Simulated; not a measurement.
# RbF3V, r2SCAN: a self-consistent calculation at fixed positions

Program: an electronic-structure code (development build), plane waves with its own PAW datasets. The cell is strained, with displaced atoms. It was generated, and needn't be a real material.

## Input

Lengths are in Å, energies in eV and positions fractional. Keys for the starting density, mixing and convergence are left out.

```yaml
crystal:
  lattice:
    - [4.051884, 0.001152, -0.053849]
    - [0.001152, 4.177206, -0.031083]
    - [-0.053849, -0.031083, 4.095433]
  atoms:
    - { symbol: Rb, position: [0.009942, 0.996684, 0.970257] }
    - { symbol: F, position: [0.533254, 0.48135, 0.033308] }
    - { symbol: F, position: [0.015481, 0.504232, 0.564858] }
    - { symbol: F, position: [0.501382, 0.018724, 0.519781] }
    - { symbol: V, position: [0.484413, 0.473044, 0.499883] }
kpoints:
  mp_grid: { grid: [5, 4, 5], shift: [0.0, 0.5, 0.0] }
magnetization:
  spin_polarized: false
scf:
  occupations: { method: fermi_dirac, width: 0.0421 }
  lower_state_search: "off"
hamiltonian:
  pseudopotentials: { kind: paw }
  xc: r2scan
basis:
  ecutwfc: 500
```

## Result

- Free energy: -8627.9932 eV per cell, -1725.5986 eV per atom (its zero depends on the PAW datasets)
- Energy extrapolated to zero smearing: -8627.9619 eV per cell
- Valence electrons: 43
- k-points at the start of the run: 50
- Spin: not polarised

Electrons near each atom are the smooth valence density's integral over a sphere (radii in Å: Rb 1.40, F 0.96, V 1.40). The spheres may overlap, only waves up to 11 Å⁻¹ are summed, and the values aren't ionic charges.

| Atom | Electrons |
|---|---|
| Rb 1 | 7.52 |
| F 2 | 6.77 |
| F 3 | 6.78 |
| F 4 | 6.78 |
| V 5 | 12.64 |

Long-wave Fourier components of the smooth valence density, as its integral over the cell times exp(-iG·r), in electrons:

| h k l | d, Å | Re | Im |
|---|---|---|---|
| 0 1 0 | 4.177 | -10.3 | -2.87 |
| 0 0 1 | 4.094 | -10.1 | 3.00 |
| 1 0 0 | 4.051 | -10.3 | -0.59 |
| 0 1 -1 | 2.946 | 6.61 | 0.96 |
| 1 0 -1 | 2.918 | 6.91 | -1.23 |
| 1 1 0 | 2.908 | 6.53 | 2.88 |
| 1 -1 0 | 2.908 | 6.51 | -2.87 |
| 0 1 1 | 2.902 | 6.24 | 1.75 |
| 1 0 1 | 2.842 | 7.59 | 5.35 |
| 1 1 -1 | 2.405 | 10.1 | -0.66 |
| 1 -1 -1 | 2.380 | 9.53 | 1.88 |
| 1 -1 1 | 2.361 | 8.78 | -3.87 |
| 1 1 1 | 2.339 | 9.11 | -6.38 |
| 0 2 0 | 2.088 | 20.2 | 1.86 |

This state isn't known to be the ground state.
